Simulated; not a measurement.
# BaGd2CoO5, r2SCAN: a self-consistent calculation at fixed positions

Program: an electronic-structure code (development build), plane waves with its own PAW datasets. The cell is disordered. It was generated, and needn't be a real material.

## Input

Lengths are in Å, energies in eV and positions fractional. Keys for the starting density, mixing and convergence are left out.

```yaml
crystal:
  lattice:
    - [5.760525, 1.15536, -0.252303]
    - [-0.008966, 4.467511, 0.351174]
    - [-0.920527, -0.959099, 5.444523]
  atoms:
    - { symbol: Ba, position: [0.832653, 0.139114, 0.045797] }
    - { symbol: Gd, position: [0.421014, 0.006213, 0.470554] }
    - { symbol: Gd, position: [0.232732, 0.57972, 0.862048] }
    - { symbol: Co, position: [0.120137, 0.567547, 0.343273] }
    - { symbol: O, position: [0.748114, 0.682769, 0.237387] }
    - { symbol: O, position: [0.798022, 0.52775, 0.656784] }
    - { symbol: O, position: [0.614025, 0.706288, 0.832623] }
    - { symbol: O, position: [0.867532, 0.186826, 0.516343] }
    - { symbol: O, position: [0.403308, 0.080933, 0.036701] }
kpoints:
  mp_grid: { grid: [3, 4, 4], shift: [0.5, 0.5, 0.0] }
magnetization:
  spin_polarized: false
scf:
  occupations: { method: fermi_dirac }
  lower_state_search: standard
hamiltonian:
  pseudopotentials: { kind: paw }
  xc: r2scan
basis:
  ecutwfc: 500
```

## Result

- Free energy: -32611.1132 eV per cell, -3623.4570 eV per atom (its zero depends on the PAW datasets)
- Energy extrapolated to zero smearing: -32610.9110 eV per cell
- Valence electrons: 93
- k-points at the start of the run: 24
- Spin: not polarised

Electrons near each atom are the smooth valence density's integral over a sphere (radii in Å: Ba 1.40, Gd 1.40, Co 1.39, O 0.95). The spheres may overlap, only waves up to 11 Å⁻¹ are summed, and the values aren't ionic charges.

| Atom | Electrons |
|---|---|
| Ba 1 | 7.51 |
| Gd 2 | 15.77 |
| Gd 3 | 15.82 |
| Co 4 | 16.51 |
| O 5 | 5.52 |
| O 6 | 5.48 |
| O 7 | 5.54 |
| O 8 | 5.46 |
| O 9 | 5.58 |

Long-wave Fourier components of the smooth valence density, as its integral over the cell times exp(-iG·r), in electrons:

| h k l | d, Å | Re | Im |
|---|---|---|---|
| 1 0 0 | 5.627 | -0.22 | -11.0 |
| 0 0 1 | 5.439 | -6.73 | -3.33 |
| 1 0 -1 | 4.437 | -0.40 | 7.73 |
| 0 1 0 | 4.393 | -9.95 | 10.9 |
| 1 1 0 | 3.798 | -16.1 | 6.64 |
| 1 0 1 | 3.536 | -3.34 | -6.57 |
| 0 1 -1 | 3.507 | -3.54 | 6.39 |
| 1 1 -1 | 3.446 | 4.00 | -3.76 |
| 0 1 1 | 3.335 | -5.50 | -2.13 |
| 1 -1 0 | 3.203 | -26.0 | 7.61 |
| 1 -1 -1 | 2.875 | 17.3 | 0.45 |
| 1 1 1 | 2.863 | 14.9 | 15.3 |
| 2 0 0 | 2.814 | -11.4 | 2.95 |
| 2 0 -1 | 2.764 | -5.21 | 2.86 |

This state isn't known to be the ground state.
